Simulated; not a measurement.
# Mg2Fe3O8, a composed functional: a self-consistent calculation at fixed positions

Program: an electronic-structure code (development build), plane waves with its own PAW datasets. The cell is a crystal's, with a point defect. It was generated, and needn't be a real material.

## Input

Lengths are in Å, energies in eV and positions fractional. Keys for the starting density, mixing and convergence are left out.

```yaml
crystal:
  lattice:
    - [0.017508, 4.249774, 4.250998]
    - [4.230587, 0.046788, 4.221718]
    - [4.256449, 4.246355, 0.020927]
  atoms:
    - { symbol: Mg, position: [0.991594, 0.979802, 0.02457] }
    - { symbol: Mg, position: [0.241032, 0.257543, 0.25173] }
    - { symbol: Fe, position: [0.122413, 0.63008, 0.624785] }
    - { symbol: Fe, position: [0.613506, 0.608474, 0.142589] }
    - { symbol: Fe, position: [0.64965, 0.108265, 0.598931] }
    - { symbol: O, position: [0.368306, 0.403599, 0.373312] }
    - { symbol: O, position: [0.393277, 0.87638, 0.848755] }
    - { symbol: O, position: [0.374646, 0.371771, 0.875399] }
    - { symbol: O, position: [0.883574, 0.393283, 0.850234] }
    - { symbol: O, position: [0.869646, 0.374469, 0.385531] }
    - { symbol: O, position: [0.858049, 0.866435, 0.890567] }
    - { symbol: O, position: [0.368294, 0.877918, 0.37345] }
    - { symbol: O, position: [0.880423, 0.889756, 0.359577] }
kpoints:
  mp_grid: { grid: [4, 4, 4], shift: [0.5, 0.0, 0.0] }
magnetization:
  spin_polarized: false
scf:
  occupations: { method: fermi_dirac }
  lower_state_search: "off"
hamiltonian:
  pseudopotentials: { kind: paw }
  xc: { exchange: b88, correlation: lyp }
total_charge: -1
basis:
  ecutwfc: 420
```

## Result

- Free energy: -21861.9405 eV per cell, -1681.6877 eV per atom (its zero depends on the PAW datasets)
- Energy extrapolated to zero smearing: -21861.6248 eV per cell
- Valence electrons: 117
- k-points at the start of the run: 32
- Spin: not polarised

Electrons near each atom are the smooth valence density's integral over a sphere (radii in Å: Mg 1.40, Fe 1.40, O 0.95). The spheres may overlap, only waves up to 11 Å⁻¹ are summed, and the values aren't ionic charges.

| Atom | Electrons |
|---|---|
| Mg 1 | 10.80 |
| Mg 2 | 10.63 |
| Fe 3 | 15.73 |
| Fe 4 | 15.74 |
| Fe 5 | 15.72 |
| O 6 | 5.69 |
| O 7 | 5.54 |
| O 8 | 5.57 |
| O 9 | 5.55 |
| O 10 | 5.61 |
| O 11 | 5.64 |
| O 12 | 5.60 |
| O 13 | 5.73 |

Long-wave Fourier components of the smooth valence density, as its integral over the cell times exp(-iG·r), in electrons:

| h k l | d, Å | Re | Im |
|---|---|---|---|
| 1 1 1 | 4.915 | -19.8 | -22.7 |
| 1 0 0 | 4.888 | -0.07 | 2.90 |
| 0 0 1 | 4.883 | -4.82 | -2.12 |
| 0 1 0 | 4.843 | -2.15 | 3.56 |
| 0 1 1 | 4.235 | -2.87 | 12.5 |
| 1 1 0 | 4.226 | 2.23 | 14.4 |
| 1 0 1 | 4.224 | -0.35 | 11.6 |
| 1 1 2 | 3.006 | 24.7 | 4.09 |
| 2 1 1 | 3.005 | 25.3 | 1.81 |
| 1 0 -1 | 2.994 | 2.40 | -2.20 |
| 1 2 1 | 2.988 | 25.6 | 0.67 |
| 1 -1 0 | 2.975 | 3.36 | 3.42 |
| 0 1 -1 | 2.970 | 2.98 | 1.04 |
| 2 1 2 | 2.563 | 14.5 | -16.1 |

This state isn't known to be the ground state.
